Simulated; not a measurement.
# Lu2V2O8, a composed functional: a self-consistent calculation at fixed positions

Program: an electronic-structure code (development build), plane waves with its own PAW datasets. The cell is disordered. It was generated, and needn't be a real material.

## Input

Lengths are in Å, energies in eV and positions fractional. Keys for the starting density, mixing and convergence are left out.

```yaml
crystal:
  lattice:
    - [5.921257, -0.966672, 0.336923]
    - [-0.738609, 5.610114, -0.69444]
    - [0.068013, 0.52418, 4.859701]
  atoms:
    - { symbol: Lu, position: [0.466792, 0.299959, 0.596551] }
    - { symbol: Lu, position: [0.881406, 0.386509, 0.045831] }
    - { symbol: V, position: [0.286119, 0.848759, 0.973411] }
    - { symbol: V, position: [0.932576, 0.03606, 0.586655] }
    - { symbol: O, position: [0.489226, 0.697934, 0.311441] }
    - { symbol: O, position: [0.207026, 0.507866, 0.371366] }
    - { symbol: O, position: [0.571833, 0.60325, 0.988679] }
    - { symbol: O, position: [0.453141, 0.24906, 0.096105] }
    - { symbol: O, position: [0.589538, 0.013218, 0.258558] }
    - { symbol: O, position: [0.95142, 0.534427, 0.543764] }
    - { symbol: O, position: [0.762016, 0.66968, 0.384623] }
    - { symbol: O, position: [0.175081, 0.197738, 0.218802] }
kpoints:
  mp_grid: { grid: [3, 4, 4], shift: [0.5, 0.5, 0.0] }
magnetization:
  spin_polarized: false
scf:
  occupations: { method: fermi_dirac }
  lower_state_search: "off"
hamiltonian:
  pseudopotentials: { kind: paw }
  xc: { exchange: r2scan, correlation: pbe }
basis:
  ecutwfc: 500
```

## Result

- Free energy: -39840.9344 eV per cell, -3320.0779 eV per atom (its zero depends on the PAW datasets)
- Energy extrapolated to zero smearing: -39840.7581 eV per cell
- Valence electrons: 124
- k-points at the start of the run: 24
- Spin: not polarised

Electrons near each atom are the smooth valence density's integral over a sphere (radii in Å: Lu 1.40, V 1.40, O 0.95). The spheres may overlap, only waves up to 11 Å⁻¹ are summed, and the values aren't ionic charges.

| Atom | Electrons |
|---|---|
| Lu 1 | 22.70 |
| Lu 2 | 22.74 |
| V 3 | 11.59 |
| V 4 | 11.61 |
| O 5 | 5.46 |
| O 6 | 5.50 |
| O 7 | 5.50 |
| O 8 | 5.58 |
| O 9 | 5.53 |
| O 10 | 5.49 |
| O 11 | 5.53 |
| O 12 | 5.55 |

Long-wave Fourier components of the smooth valence density, as its integral over the cell times exp(-iG·r), in electrons:

| h k l | d, Å | Re | Im |
|---|---|---|---|
| 1 0 0 | 5.739 | -8.39 | 4.45 |
| 0 1 0 | 5.451 | -18.1 | -24.8 |
| 0 0 1 | 4.882 | 0.09 | -10.8 |
| 1 -1 0 | 4.697 | -4.87 | -12.8 |
| 1 0 1 | 3.812 | 9.91 | -0.02 |
| 0 1 -1 | 3.641 | -10.5 | -0.72 |
| 0 1 1 | 3.633 | 0.74 | 9.05 |
| 1 0 -1 | 3.631 | 5.87 | 3.51 |
| 1 1 0 | 3.477 | 0.06 | -7.42 |
| 1 -1 1 | 3.458 | -17.8 | 9.38 |
| 1 -1 -1 | 3.316 | -43.4 | -7.00 |
| 2 -1 0 | 2.914 | -20.3 | 11.6 |
| 1 1 1 | 2.871 | -10.5 | -23.3 |
| 2 0 0 | 2.869 | 20.1 | 25.9 |

This state isn't known to be the ground state.
